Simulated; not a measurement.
# DyO6C3H3, PBE: a self-consistent calculation at fixed positions

Program: an electronic-structure code (development build), plane waves with its own PAW datasets. The cell is strained, with displaced atoms. It was generated, and needn't be a real material.

## Input

Lengths are in Å, energies in eV and positions fractional. Keys for the starting density, mixing and convergence are left out.

```yaml
crystal:
  lattice:
    - [5.225869, 3.022501, 1.225791]
    - [-5.263619, 2.961926, 1.512412]
    - [-0.071334, -5.942694, 1.274114]
  atoms:
    - { symbol: Dy, position: [0.074197, 0.072552, 0.074042] }
    - { symbol: O, position: [0.180345, 0.182485, 0.785987] }
    - { symbol: O, position: [0.784919, 0.182953, 0.182532] }
    - { symbol: O, position: [0.180067, 0.7862, 0.182129] }
    - { symbol: O, position: [0.479978, 0.477989, 0.729983] }
    - { symbol: O, position: [0.73527, 0.480685, 0.482995] }
    - { symbol: O, position: [0.478187, 0.730231, 0.478464] }
    - { symbol: C, position: [0.457036, 0.458107, 0.916505] }
    - { symbol: C, position: [0.914144, 0.451019, 0.454513] }
    - { symbol: C, position: [0.459484, 0.920631, 0.460567] }
    - { symbol: H, position: [0.694327, 0.694914, 0.212587] }
    - { symbol: H, position: [0.214875, 0.691863, 0.695885] }
    - { symbol: H, position: [0.699486, 0.219052, 0.697586] }
kpoints:
  mp_grid: { grid: [5, 5, 5], shift: [0.0, 0.5, 0.5] }
magnetization:
  spin_polarized: false
scf:
  occupations: { method: fermi_dirac }
  lower_state_search: "off"
hamiltonian:
  pseudopotentials: { kind: paw }
  xc: pbe
basis:
  ecutwfc: 420
```

## Result

- Free energy: -14809.2410 eV per cell, -1139.1724 eV per atom (its zero depends on the PAW datasets)
- Energy extrapolated to zero smearing: -14808.8327 eV per cell
- Valence electrons: 71
- k-points at the start of the run: 63
- Spin: not polarised

Electrons near each atom are the smooth valence density's integral over a sphere (radii in Å: Dy 1.40, O 0.95, C 1.06, H 0.66). The spheres may overlap, only waves up to 11 Å⁻¹ are summed, and the values aren't ionic charges.

| Atom | Electrons |
|---|---|
| Dy 1 | 17.70 |
| O 2 | 5.94 |
| O 3 | 5.95 |
| O 4 | 6.00 |
| O 5 | 5.99 |
| O 6 | 5.96 |
| O 7 | 5.94 |
| C 8 | 5.58 |
| C 9 | 5.56 |
| C 10 | 5.59 |
| H 11 | 0.89 |
| H 12 | 0.88 |
| H 13 | 0.85 |

Long-wave Fourier components of the smooth valence density, as its integral over the cell times exp(-iG·r), in electrons:

| h k l | d, Å | Re | Im |
|---|---|---|---|
| 1 -1 0 | 5.239 | 14.8 | -0.18 |
| 1 0 -1 | 5.205 | 14.9 | -0.01 |
| 0 1 -1 | 5.150 | 14.8 | 0.35 |
| 0 1 0 | 3.741 | 4.57 | -6.42 |
| 0 0 1 | 3.627 | 4.43 | -6.19 |
| 1 0 0 | 3.618 | 4.65 | -6.17 |
| 1 -1 -1 | 3.061 | 15.7 | -9.98 |
| 2 -1 -1 | 3.029 | -0.53 | 0.65 |
| 1 1 -1 | 3.015 | 15.3 | 9.82 |
| 1 -2 1 | 2.996 | -1.25 | -1.18 |
| 1 1 -2 | 2.978 | -0.88 | -0.91 |
| 1 -1 1 | 2.909 | 14.9 | 9.30 |
| 1 -2 0 | 2.679 | 4.57 | 14.4 |
| 0 2 -1 | 2.651 | 4.55 | -14.6 |

This state isn't known to be the ground state.
